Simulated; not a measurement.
# GdSbSr2O6, PBEsol +U: a self-consistent calculation at fixed positions

Program: an electronic-structure code (development build), plane waves with its own PAW datasets. The cell is a known structure type with other elements put in, at an estimated volume. It was generated, and needn't be a real material.

## Input

Lengths are in Å, energies in eV and positions fractional. Keys for the starting density, mixing and convergence are left out.

```yaml
crystal:
  lattice:
    - [0.0, 4.33080472, 4.33080472]
    - [4.33080472, 0.0, 4.33080472]
    - [4.33080472, 4.33080472, 0.0]
  atoms:
    - { symbol: Gd, position: [0.0, 0.0, 0.0], spin: 7.0 }
    - { symbol: Sb, position: [0.5, 0.5, 0.5] }
    - { symbol: Sr, position: [0.25, 0.25, 0.25] }
    - { symbol: Sr, position: [0.75, 0.75, 0.75] }
    - { symbol: O, position: [0.72859493, 0.27140507, 0.27140507] }
    - { symbol: O, position: [0.27140507, 0.72859493, 0.72859493] }
    - { symbol: O, position: [0.27140507, 0.72859493, 0.27140507] }
    - { symbol: O, position: [0.72859493, 0.27140507, 0.72859493] }
    - { symbol: O, position: [0.27140507, 0.27140507, 0.72859493] }
    - { symbol: O, position: [0.72859493, 0.72859493, 0.27140507] }
kpoints:
  mp_grid: { grid: [4, 4, 4], shift: [0.0, 0.0, 0.0] }
magnetization:
  spin_polarized: true
scf:
  occupations: { method: fermi_dirac }
hamiltonian:
  pseudopotentials: { kind: paw }
  xc: pbesol
  hubbard:
    projectors: all-electron-ortho-atomic
    sites: [{ species: Gd, l: f, u_eff: 3.96 }]
basis:
  ecutwfc: 420
```

## Result

- Free energy: -25995.6335 eV per cell, -2599.5633 eV per atom (its zero depends on the PAW datasets)
- Energy extrapolated to zero smearing: -25995.6335 eV per cell
- Valence electrons: 89
- k-points at the start of the run: 8
- Spin: collinear
- Total spin moment of the cell: about 7.0 μB

Electrons near each atom are the smooth valence density's integral over a sphere (radii in Å: Gd 1.40, Sb 1.40, Sr 1.40, O 0.95). The spheres may overlap, only waves up to 11 Å⁻¹ are summed, and the values aren't ionic charges. The spin moments are the program's own, from other spheres that don't overlap.

| Atom | Electrons | Spin moment, μB |
|---|---|---|
| Gd 1 | 15.72 | 6.86 |
| Sb 2 | 14.04 | 0.00 |
| Sr 3 | 7.90 | 0.00 |
| Sr 4 | 7.90 | 0.00 |
| O 5 | 5.66 | -0.01 |
| O 6 | 5.66 | -0.01 |
| O 7 | 5.66 | -0.01 |
| O 8 | 5.66 | -0.01 |
| O 9 | 5.66 | -0.01 |
| O 10 | 5.66 | -0.01 |

Eigenvalues of the Hubbard occupation matrices (spin up; spin down):

- Gd 1 4f: 1.00 1.00 1.00 1.00 1.00 1.00 1.00; 0.00 0.01 0.01 0.01 0.02 0.02 0.02

Long-wave Fourier components of the smooth valence density, as the integral over the cell of the density times exp(-iG·r), in electrons:

| h k l | d, Å | Re | Im |
|---|---|---|---|
| 0 0 1 | 5.001 | -2.04 | 0.00 |
| 0 1 0 | 5.001 | -2.04 | 0.00 |
| 1 0 0 | 5.001 | -2.04 | 0.00 |
| 1 1 1 | 5.001 | -2.04 | 0.00 |
| 0 1 1 | 4.331 | 22.5 | 0.00 |
| 1 0 1 | 4.331 | 22.5 | 0.00 |
| 1 1 0 | 4.331 | 22.5 | 0.00 |
| 0 1 -1 | 3.062 | 20.2 | 0.00 |
| 1 0 -1 | 3.062 | 20.2 | 0.00 |
| 1 1 2 | 3.062 | 20.2 | 0.00 |
| 1 2 1 | 3.062 | 20.2 | 0.00 |
| 1 -1 0 | 3.062 | 20.2 | 0.00 |
| 2 1 1 | 3.062 | 20.2 | 0.00 |
| 0 1 2 | 2.612 | 2.41 | 0.00 |

This state isn't known to be the ground state.
